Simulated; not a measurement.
# C4La2B4, PBE: a self-consistent calculation at fixed positions

Program: an electronic-structure code (development build), plane waves with its own PAW datasets. The cell matches entry 2107218 of the Crystallography Open Database, at 1.039 times its volume per atom.

## Input

Lengths are in Å, energies in eV and positions fractional. Keys for the starting density, mixing and convergence are left out.

```yaml
crystal:
  lattice:
    - [3.870868, 0.0, 0.0]
    - [0.0, 3.870868, 0.0]
    - [0.0, 0.0, 8.025432]
  atoms:
    - { symbol: C, position: [0.173, 0.5, 0.25] }
    - { symbol: C, position: [0.5, 0.827, 0.75] }
    - { symbol: C, position: [0.827, 0.5, 0.25] }
    - { symbol: C, position: [0.5, 0.173, 0.75] }
    - { symbol: La, position: [0.0, 0.0, 0.0] }
    - { symbol: La, position: [0.0, 0.0, 0.5] }
    - { symbol: B, position: [0.5, 0.226, 0.25] }
    - { symbol: B, position: [0.226, 0.5, 0.75] }
    - { symbol: B, position: [0.5, 0.774, 0.25] }
    - { symbol: B, position: [0.774, 0.5, 0.75] }
kpoints:
  mp_grid: { grid: [5, 5, 3], shift: [0.5, 0.5, 0.5] }
magnetization:
  spin_polarized: false
scf:
  occupations: { method: gaussian, width: 0.0641 }
  lower_state_search: "off"
hamiltonian:
  pseudopotentials: { kind: paw }
  xc: pbe
basis:
  ecutwfc: 420
```

## Result

- Free energy: -14130.2457 eV per cell, -1413.0246 eV per atom (its zero depends on the PAW datasets)
- Energy extrapolated to zero smearing: -14130.2396 eV per cell
- Valence electrons: 50
- k-points at the start of the run: 12
- Spin: not polarised

Electrons near each atom are the smooth valence density's integral over a sphere (radii in Å: C 1.06, La 1.40, B 1.15). The spheres may overlap, only waves up to 11 Å⁻¹ are summed, and the values aren't ionic charges.

| Atom | Electrons |
|---|---|
| C 1 | 4.48 |
| C 2 | 4.48 |
| C 3 | 4.48 |
| C 4 | 4.48 |
| La 5 | 8.28 |
| La 6 | 8.28 |
| B 7 | 3.37 |
| B 8 | 3.37 |
| B 9 | 3.37 |
| B 10 | 3.37 |

Long-wave Fourier components of the smooth valence density, as its integral over the cell times exp(-iG·r), in electrons:

| h k l | d, Å | Re | Im |
|---|---|---|---|
| 0 0 2 | 4.013 | -7.71 | 0.00 |
| 0 1 0 | 3.871 | 5.20 | 0.00 |
| 1 0 0 | 3.871 | 5.20 | 0.00 |
| 0 1 1 | 3.486 | 0.00 | 3.81 |
| 0 1 -1 | 3.486 | 0.00 | -3.81 |
| 1 0 1 | 3.486 | 0.00 | -3.81 |
| 1 0 -1 | 3.486 | 0.00 | 3.81 |
| 0 1 2 | 2.786 | 11.4 | 0.00 |
| 0 1 -2 | 2.786 | 11.4 | 0.00 |
| 1 0 2 | 2.786 | 11.4 | 0.00 |
| 1 0 -2 | 2.786 | 11.4 | 0.00 |
| 1 1 0 | 2.737 | 1.80 | 0.00 |
| 1 -1 0 | 2.737 | 1.80 | 0.00 |
| 1 1 2 | 2.261 | 7.92 | 0.00 |

This state isn't known to be the ground state.
